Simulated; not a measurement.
# Nb8O16H, a composed functional: a self-consistent calculation at fixed positions

Program: an electronic-structure code (development build), plane waves with its own PAW datasets. The cell is a crystal's, with a point defect. It was generated, and needn't be a real material. It carries a charge of -2 e.

## Input

Lengths are in Å, energies in eV and positions fractional. Keys for the starting density, mixing and convergence are left out.

```yaml
crystal:
  lattice:
    - [0.092212, 7.639556, -0.120765]
    - [6.114006, -1.835306, 0.16331]
    - [1.902444, 3.943968, -6.430428]
  atoms:
    - { symbol: Nb, position: [0.507716, 0.376813, 0.197886] }
    - { symbol: Nb, position: [0.001287, 0.386897, 0.200145] }
    - { symbol: Nb, position: [0.999319, 0.593985, 0.808399] }
    - { symbol: Nb, position: [0.489946, 0.600253, 0.813452] }
    - { symbol: Nb, position: [0.168768, 0.199738, 0.769771] }
    - { symbol: Nb, position: [0.658871, 0.199374, 0.772791] }
    - { symbol: Nb, position: [0.320661, 0.787085, 0.233483] }
    - { symbol: Nb, position: [0.835813, 0.807486, 0.228186] }
    - { symbol: O, position: [0.217593, 0.552432, 0.848351] }
    - { symbol: O, position: [0.701444, 0.510979, 0.861075] }
    - { symbol: O, position: [0.301541, 0.478279, 0.136686] }
    - { symbol: O, position: [0.804624, 0.465236, 0.138295] }
    - { symbol: O, position: [0.087606, 0.722131, 0.198984] }
    - { symbol: O, position: [0.574594, 0.7149, 0.20222] }
    - { symbol: O, position: [0.420508, 0.280094, 0.800161] }
    - { symbol: O, position: [0.934183, 0.273937, 0.785764] }
    - { symbol: O, position: [0.466511, 0.121422, 0.133177] }
    - { symbol: O, position: [0.965187, 0.115743, 0.136587] }
    - { symbol: O, position: [0.033746, 0.870814, 0.864693] }
    - { symbol: O, position: [0.526955, 0.890856, 0.871309] }
    - { symbol: O, position: [0.314485, 0.275124, 0.490601] }
    - { symbol: O, position: [0.822608, 0.278883, 0.482024] }
    - { symbol: O, position: [0.17263, 0.731611, 0.522555] }
    - { symbol: O, position: [0.677414, 0.732916, 0.506054] }
    - { symbol: H, position: [0.579091, 0.973654, 0.510304] }
kpoints:
  mp_grid: { grid: [3, 3, 3], shift: [0.0, 0.5, 0.5] }
magnetization:
  spin_polarized: false
scf:
  occupations: { method: methfessel_paxton, width: 0.0503 }
  lower_state_search: "off"
hamiltonian:
  pseudopotentials: { kind: paw }
  xc: { exchange: slater, correlation: none }
total_charge: -2
basis:
  ecutwfc: 420
```

## Result

- Free energy: -43350.7082 eV per cell, -1734.0283 eV per atom (its zero depends on the PAW datasets)
- Energy extrapolated to zero smearing: -43350.7080 eV per cell
- Valence electrons: 203
- k-points at the start of the run: 14
- Spin: not polarised

Electrons near each atom are the smooth valence density's integral over a sphere (radii in Å: Nb 1.40, O 0.95, H 0.66). The spheres may overlap, only waves up to 11 Å⁻¹ are summed, and the values aren't ionic charges.

| Atom | Electrons |
|---|---|
| Nb 1 | 12.76 |
| Nb 2 | 12.78 |
| Nb 3 | 12.77 |
| Nb 4 | 12.50 |
| Nb 5 | 12.42 |
| Nb 6 | 12.42 |
| Nb 7 | 12.32 |
| Nb 8 | 12.45 |
| O 9 | 5.88 |
| O 10 | 5.86 |
| O 11 | 5.86 |
| O 12 | 5.87 |
| O 13 | 5.86 |
| O 14 | 5.78 |
| O 15 | 5.86 |
| O 16 | 5.83 |
| O 17 | 5.93 |
| O 18 | 5.93 |
| O 19 | 5.85 |
| O 20 | 5.87 |
| O 21 | 5.85 |
| O 22 | 5.84 |
| O 23 | 5.80 |
| O 24 | 5.80 |
| H 25 | 0.55 |

Long-wave Fourier components of the smooth valence density, as the integral over the cell of the density times exp(-iG·r), in electrons:

| h k l | d, Å | Re | Im |
|---|---|---|---|
| 1 0 1 | 6.666 | 1.45 | -1.71 |
| 0 0 1 | 6.406 | 32.7 | -0.05 |
| 1 0 0 | 6.061 | -0.70 | -1.81 |
| 0 1 0 | 5.929 | -31.9 | -1.62 |
| 1 -1 0 | 5.323 | -3.41 | 0.20 |
| 0 1 1 | 5.050 | 7.70 | -0.69 |
| 1 -1 1 | 4.758 | 0.19 | -2.00 |
| 1 1 1 | 4.162 | 2.53 | -0.27 |
| 0 1 -1 | 3.880 | -25.6 | 0.76 |
| 1 0 2 | 3.877 | -2.58 | 0.13 |
| 2 0 1 | 3.650 | 51.1 | 2.86 |
| 1 -1 -1 | 3.648 | -0.43 | -0.98 |
| 1 1 0 | 3.626 | 2.00 | 2.28 |
| 2 -1 1 | 3.618 | 54.1 | 2.35 |

This state isn't known to be the ground state.
